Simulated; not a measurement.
# Na6O5Pb, PBE: a self-consistent calculation at fixed positions

Program: an electronic-structure code (development build), plane waves with its own PAW datasets. The cell is a slab in vacuum. It was generated, and needn't be a real material.

## Input

Lengths are in Å, energies in eV and positions fractional. Keys for the starting density, mixing and convergence are left out.

```yaml
crystal:
  lattice:
    - [5.580176, 0.0, 0.0]
    - [2.825752, -5.447619, 0.0]
    - [0.0, 0.0, 17.639074]
  atoms:
    - { symbol: Na, position: [0.921659, 0.98935, 0.150513] }
    - { symbol: Na, position: [0.106953, 0.580908, 0.268897] }
    - { symbol: Na, position: [0.420367, 0.983257, 0.098215] }
    - { symbol: Na, position: [0.709265, 0.388342, 0.279613] }
    - { symbol: O, position: [0.091997, 0.70232, 0.048711] }
    - { symbol: O, position: [0.820565, 0.219586, 0.062084] }
    - { symbol: O, position: [0.30642, 0.246586, 0.193505] }
    - { symbol: O, position: [0.566436, 0.700255, 0.179908] }
    - { symbol: O, position: [0.899685, 0.975778, 0.263199] }
    - { symbol: Na, position: [0.918998, 0.480765, 0.113399] }
    - { symbol: Na, position: [0.374764, 0.50326, 0.117339] }
    - { symbol: Pb, position: [0.538176, 0.94501, 0.269929] }
kpoints:
  mp_grid: { grid: [4, 4, 1], shift: [0.5, 0.0, 0.0] }
magnetization:
  spin_polarized: false
scf:
  occupations: { method: fermi_dirac }
  lower_state_search: "off"
hamiltonian:
  pseudopotentials: { kind: paw }
  xc: pbe
basis:
  ecutwfc: 420
```

## Result

- Free energy: -23657.5693 eV per cell, -1971.4641 eV per atom (its zero depends on the PAW datasets)
- Energy extrapolated to zero smearing: -23657.3960 eV per cell
- Valence electrons: 98
- k-points at the start of the run: 8
- Spin: not polarised

Electrons near each atom are the smooth valence density's integral over a sphere (radii in Å: Na 1.40, O 0.95, Pb 1.40). The spheres may overlap, only waves up to 11 Å⁻¹ are summed, and the values aren't ionic charges.

| Atom | Electrons |
|---|---|
| Na 1 | 8.85 |
| Na 2 | 8.46 |
| Na 3 | 8.45 |
| Na 4 | 8.31 |
| O 5 | 5.39 |
| O 6 | 5.39 |
| O 7 | 5.61 |
| O 8 | 5.64 |
| O 9 | 5.64 |
| Na 10 | 8.64 |
| Na 11 | 8.84 |
| Pb 12 | 12.24 |

Long-wave Fourier components of the smooth valence density, as the integral over the cell of the density times exp(-iG·r), in electrons:

| h k l | d, Å | Re | Im |
|---|---|---|---|
| 0 0 1 | 17.639 | 36.9 | -76.1 |
| 0 0 2 | 8.819 | -31.5 | -39.8 |
| 0 0 3 | 5.880 | -11.3 | 1.92 |
| 0 1 0 | 5.448 | 1.21 | 3.62 |
| 0 1 1 | 5.205 | 0.73 | -1.71 |
| 0 1 -1 | 5.205 | -5.05 | 2.90 |
| 1 1 0 | 4.980 | -2.56 | 6.27 |
| 1 0 0 | 4.953 | -0.33 | 5.81 |
| 1 1 1 | 4.793 | 7.35 | 6.08 |
| 1 1 -1 | 4.793 | -1.92 | -3.54 |
| 1 0 1 | 4.769 | 10.0 | 0.82 |
| 1 0 -1 | 4.769 | -2.05 | -5.90 |
| 0 1 2 | 4.635 | -4.44 | 0.15 |
| 0 1 -2 | 4.635 | -4.31 | -4.11 |

This state isn't known to be the ground state.
